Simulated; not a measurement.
# Y2Pt, revPBE: a self-consistent calculation at fixed positions

Program: an electronic-structure code (development build), plane waves with its own PAW datasets. The cell is a known structure type with other elements put in, at an estimated volume. It was generated, and needn't be a real material.

## Input

Lengths are in Å, energies in eV and positions fractional. Keys for the starting density, mixing and convergence are left out.

```yaml
crystal:
  lattice:
    - [0.0, 3.542315, 0.0]
    - [3.542315, 0.0, 0.0]
    - [1.771157, 1.771157, -6.225034]
  atoms:
    - { symbol: "Y", position: [0.34, 0.34, 0.32] }
    - { symbol: "Y", position: [0.66, 0.66, 0.68] }
    - { symbol: Pt, position: [0.0, 0.0, 0.0] }
kpoints:
  mp_grid: { grid: [5, 5, 3], shift: [0.0, 0.0, 0.5] }
magnetization:
  spin_polarized: false
scf:
  occupations: { method: methfessel_paxton, width: 0.0337 }
  lower_state_search: "off"
hamiltonian:
  pseudopotentials: { kind: paw }
  xc: revpbe
basis:
  ecutwfc: 420
```

## Result

- Free energy: -20241.3186 eV per cell, -6747.1062 eV per atom (its zero depends on the PAW datasets)
- Energy extrapolated to zero smearing: -20241.3186 eV per cell
- Valence electrons: 40
- k-points at the start of the run: 24
- Spin: not polarised

Electrons near each atom are the smooth valence density's integral over a sphere (radii in Å: Y 1.40, Pt 1.40). The spheres may overlap, only waves up to 11 Å⁻¹ are summed, and the values aren't ionic charges.

| Atom | Electrons |
|---|---|
| Y 1 | 8.87 |
| Y 2 | 8.87 |
| Pt 3 | 16.80 |

Long-wave Fourier components of the smooth valence density, as the integral over the cell of the density times exp(-iG·r), in electrons:

| h k l | d, Å | Re | Im |
|---|---|---|---|
| 0 0 1 | 6.225 | 8.31 | 0.00 |
| 0 1 1 | 3.407 | 5.75 | 0.00 |
| 1 0 1 | 3.407 | 5.75 | 0.00 |
| 0 1 0 | 3.407 | 5.75 | 0.00 |
| 1 0 0 | 3.407 | 5.75 | 0.00 |
| 0 0 2 | 3.112 | 4.34 | 0.00 |
| 0 1 2 | 2.694 | 18.8 | 0.00 |
| 0 1 -1 | 2.694 | 18.8 | 0.00 |
| 1 0 2 | 2.694 | 18.8 | 0.00 |
| 1 0 -1 | 2.694 | 18.8 | 0.00 |
| 1 1 1 | 2.505 | 17.1 | 0.00 |
| 1 -1 0 | 2.505 | 17.1 | 0.00 |
| 1 1 0 | 2.324 | 4.92 | 0.00 |
| 1 1 2 | 2.324 | 4.91 | 0.00 |

This state isn't known to be the ground state.
